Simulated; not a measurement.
# Ge3K, PBE: a self-consistent calculation at fixed positions

Program: an electronic-structure code (development build), plane waves with its own PAW datasets. The cell is a known structure type with other elements put in, at an estimated volume. It was generated, and needn't be a real material.

## Input

Lengths are in Å, energies in eV and positions fractional. Keys for the starting density, mixing and convergence are left out.

```yaml
crystal:
  lattice:
    - [4.368424, 0.0, 0.0]
    - [0.0, 4.368424, 0.0]
    - [0.0, 0.0, 4.368424]
  atoms:
    - { symbol: Ge, position: [0.0, 0.5, 0.5] }
    - { symbol: Ge, position: [0.5, 0.0, 0.5] }
    - { symbol: Ge, position: [0.5, 0.5, 0.0] }
    - { symbol: K, position: [0.0, 0.0, 0.0] }
kpoints:
  mp_grid: { grid: [4, 4, 4], shift: [0.5, 0.5, 0.5] }
magnetization:
  spin_polarized: false
scf:
  occupations: { method: fermi_dirac }
  lower_state_search: "off"
hamiltonian:
  pseudopotentials: { kind: paw }
  xc: pbe
basis:
  ecutwfc: 420
```

## Result

- Free energy: -14421.1983 eV per cell, -3605.2996 eV per atom (its zero depends on the PAW datasets)
- Energy extrapolated to zero smearing: -14421.1528 eV per cell
- Valence electrons: 51
- k-points at the start of the run: 4
- Spin: not polarised

Electrons near each atom are the smooth valence density's integral over a sphere (radii in Å: Ge 1.40, K 1.40). The spheres may overlap, only waves up to 11 Å⁻¹ are summed, and the values aren't ionic charges.

| Atom | Electrons |
|---|---|
| Ge 1 | 12.63 |
| Ge 2 | 12.63 |
| Ge 3 | 12.63 |
| K 4 | 8.07 |

Long-wave Fourier components of the smooth valence density, as its integral over the cell times exp(-iG·r), in electrons:

| h k l | d, Å | Re | Im |
|---|---|---|---|
| 0 0 1 | 4.368 | -4.81 | 0.00 |
| 0 1 0 | 4.368 | -4.81 | 0.00 |
| 1 0 0 | 4.368 | -4.81 | 0.00 |
| 0 1 1 | 3.089 | -4.64 | 0.00 |
| 0 1 -1 | 3.089 | -4.64 | 0.00 |
| 1 0 1 | 3.089 | -4.64 | 0.00 |
| 1 0 -1 | 3.089 | -4.64 | 0.00 |
| 1 1 0 | 3.089 | -4.64 | 0.00 |
| 1 -1 0 | 3.089 | -4.64 | 0.00 |
| 1 1 1 | 2.522 | 30.1 | 0.00 |
| 1 1 -1 | 2.522 | 30.1 | 0.00 |
| 1 -1 1 | 2.522 | 30.1 | 0.00 |
| 1 -1 -1 | 2.522 | 30.1 | 0.00 |
| 0 0 2 | 2.184 | 26.8 | 0.00 |

This state isn't known to be the ground state.
